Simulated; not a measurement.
# Ce4Rh4Sb4, r2SCAN: a self-consistent calculation at fixed positions

Program: an electronic-structure code (development build), plane waves with its own PAW datasets. The cell is strained, with displaced atoms. It was generated, and needn't be a real material.

## Input

Lengths are in Å, energies in eV and positions fractional. Keys for the starting density, mixing and convergence are left out.

```yaml
crystal:
  lattice:
    - [7.234193, 0.106142, 0.026002]
    - [0.066097, 4.447022, -0.060332]
    - [0.027551, -0.102656, 7.762234]
  atoms:
    - { symbol: Ce, position: [0.013009, 0.235079, 0.677037] }
    - { symbol: Ce, position: [0.502095, 0.776264, 0.15213] }
    - { symbol: Ce, position: [0.496317, 0.232594, 0.775581] }
    - { symbol: Ce, position: [0.974925, 0.702447, 0.308039] }
    - { symbol: Rh, position: [0.30626, 0.30979, 0.383054] }
    - { symbol: Rh, position: [0.194683, 0.739885, 0.923259] }
    - { symbol: Rh, position: [0.762245, 0.202182, 0.064792] }
    - { symbol: Rh, position: [0.696933, 0.750403, 0.552857] }
    - { symbol: Sb, position: [0.17765, 0.231214, 0.063894] }
    - { symbol: Sb, position: [0.295443, 0.769262, 0.580402] }
    - { symbol: Sb, position: [0.699302, 0.211261, 0.453853] }
    - { symbol: Sb, position: [0.827908, 0.687004, 0.894116] }
kpoints:
  mp_grid: { grid: [3, 4, 3], shift: [0.0, 0.0, 0.5] }
magnetization:
  spin_polarized: false
scf:
  occupations: { method: gaussian, width: 0.084 }
  lower_state_search: standard
hamiltonian:
  pseudopotentials: { kind: paw }
  xc: r2scan
basis:
  ecutwfc: 500
```

## Result

- Free energy: -78025.0302 eV per cell, -6502.0858 eV per atom (its zero depends on the PAW datasets)
- Energy extrapolated to zero smearing: -78025.0211 eV per cell
- Valence electrons: 176
- k-points at the start of the run: 19
- Spin: not polarised

Electrons near each atom are the smooth valence density's integral over a sphere (radii in Å: Ce 1.40, Rh 1.40, Sb 1.40). The spheres may overlap, only waves up to 11 Å⁻¹ are summed, and the values aren't ionic charges.

| Atom | Electrons |
|---|---|
| Ce 1 | 9.49 |
| Ce 2 | 9.40 |
| Ce 3 | 9.45 |
| Ce 4 | 9.40 |
| Rh 5 | 16.40 |
| Rh 6 | 16.64 |
| Rh 7 | 16.40 |
| Rh 8 | 16.82 |
| Sb 9 | 13.52 |
| Sb 10 | 13.47 |
| Sb 11 | 13.80 |
| Sb 12 | 13.45 |

Long-wave Fourier components of the smooth valence density, as its integral over the cell times exp(-iG·r), in electrons:

| h k l | d, Å | Re | Im |
|---|---|---|---|
| 0 0 1 | 7.760 | -0.52 | 2.78 |
| 1 0 0 | 7.232 | 0.09 | 1.28 |
| 1 0 1 | 5.311 | 15.5 | -1.46 |
| 1 0 -1 | 5.270 | 18.3 | -7.21 |
| 0 1 0 | 4.444 | -0.18 | 0.61 |
| 0 1 -1 | 3.902 | 19.8 | -1.55 |
| 0 0 2 | 3.880 | 35.0 | 0.59 |
| 1 1 0 | 3.838 | -2.99 | 8.43 |
| 0 1 1 | 3.813 | -16.5 | -0.90 |
| 1 -1 0 | 3.737 | -4.93 | 1.78 |
| 2 0 0 | 3.616 | -46.1 | -4.75 |
| 1 1 -1 | 3.466 | 0.54 | -7.50 |
| 1 0 2 | 3.430 | 6.21 | 13.8 |
| 1 1 1 | 3.414 | 12.4 | 1.36 |

This state isn't known to be the ground state.
